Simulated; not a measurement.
# ReO6MgLi2, PBE0: a self-consistent calculation at fixed positions

Program: an electronic-structure code (development build), plane waves with its own PAW datasets. The cell is a known structure type with other elements put in, at an estimated volume. It was generated, and needn't be a real material.

## Input

Lengths are in Å, energies in eV and positions fractional. Keys for the starting density, mixing and convergence are left out.

```yaml
crystal:
  lattice:
    - [0.0, 5.029227, 0.0]
    - [5.029227, 0.0, 0.0]
    - [2.514613, 2.514613, -3.576466]
  atoms:
    - { symbol: Re, position: [0.0, 0.0, 0.0] }
    - { symbol: O, position: [0.2466, 0.2466, 0.0] }
    - { symbol: O, position: [0.2466, 0.7534, 0.0] }
    - { symbol: O, position: [0.7534, 0.7534, 0.0] }
    - { symbol: O, position: [0.7534, 0.2466, 0.0] }
    - { symbol: Mg, position: [0.5, 0.5, 0.0] }
    - { symbol: O, position: [0.2471, 0.2471, 0.5058] }
    - { symbol: O, position: [0.7529, 0.7529, 0.4942] }
    - { symbol: Li, position: [0.75, 0.25, 0.5] }
    - { symbol: Li, position: [0.25, 0.75, 0.5] }
kpoints:
  mp_grid: { grid: [3, 3, 3], shift: [0, 0, 0] }
magnetization:
  spin_polarized: false
scf:
  occupations: { method: fermi_dirac, width: 0.0742 }
hamiltonian:
  pseudopotentials: { kind: paw }
  xc: pbe0
basis:
  ecutwfc: 420
```

## Result

The hybrid ran on the mesh above. Its free energy and density were then corrected to a 5×5×5 mesh, by adding the change that a PBE run showed between the two meshes.

- Free energy: -16601.8401 eV per cell, -1660.1840 eV per atom (its zero depends on the PAW datasets)
- Valence electrons: 67
- k-points at the start of the run: 6
- Spin: not polarised

Electrons near each atom are the smooth valence density's integral over a sphere (radii in Å: Re 1.40, O 0.95, Mg 1.40, Li 1.40). The spheres may overlap, only waves up to 11 Å⁻¹ are summed, and the values aren't ionic charges.

| Atom | Electrons |
|---|---|
| Re 1 | 16.82 |
| O 2 | 5.93 |
| O 3 | 5.93 |
| O 4 | 5.93 |
| O 5 | 5.93 |
| Mg 6 | 12.41 |
| O 7 | 5.91 |
| O 8 | 5.91 |
| Li 9 | 2.52 |
| Li 10 | 2.52 |

Long-wave Fourier components of the smooth valence density, as its integral over the cell times exp(-iG·r), in electrons:

| h k l | d, Å | Re | Im |
|---|---|---|---|
| 0 1 1 | 4.114 | 2.75 | 0.00 |
| 1 0 1 | 4.114 | 2.75 | 0.00 |
| 0 1 0 | 4.114 | 2.75 | 0.00 |
| 1 0 0 | 4.114 | 2.75 | 0.00 |
| 0 0 1 | 3.576 | 23.0 | 0.00 |
| 1 1 1 | 3.556 | 22.9 | 0.00 |
| 1 -1 0 | 3.556 | 22.9 | 0.00 |
| 1 1 2 | 2.522 | 8.43 | 0.00 |
| 1 1 0 | 2.522 | 8.43 | 0.00 |
| 1 -1 1 | 2.522 | 8.43 | 0.00 |
| 1 -1 -1 | 2.522 | 8.43 | 0.00 |
| 0 2 1 | 2.515 | 8.41 | 0.00 |
| 2 0 1 | 2.515 | 8.41 | 0.00 |
| 0 1 2 | 2.155 | -1.02 | 0.00 |

This state isn't known to be the ground state.
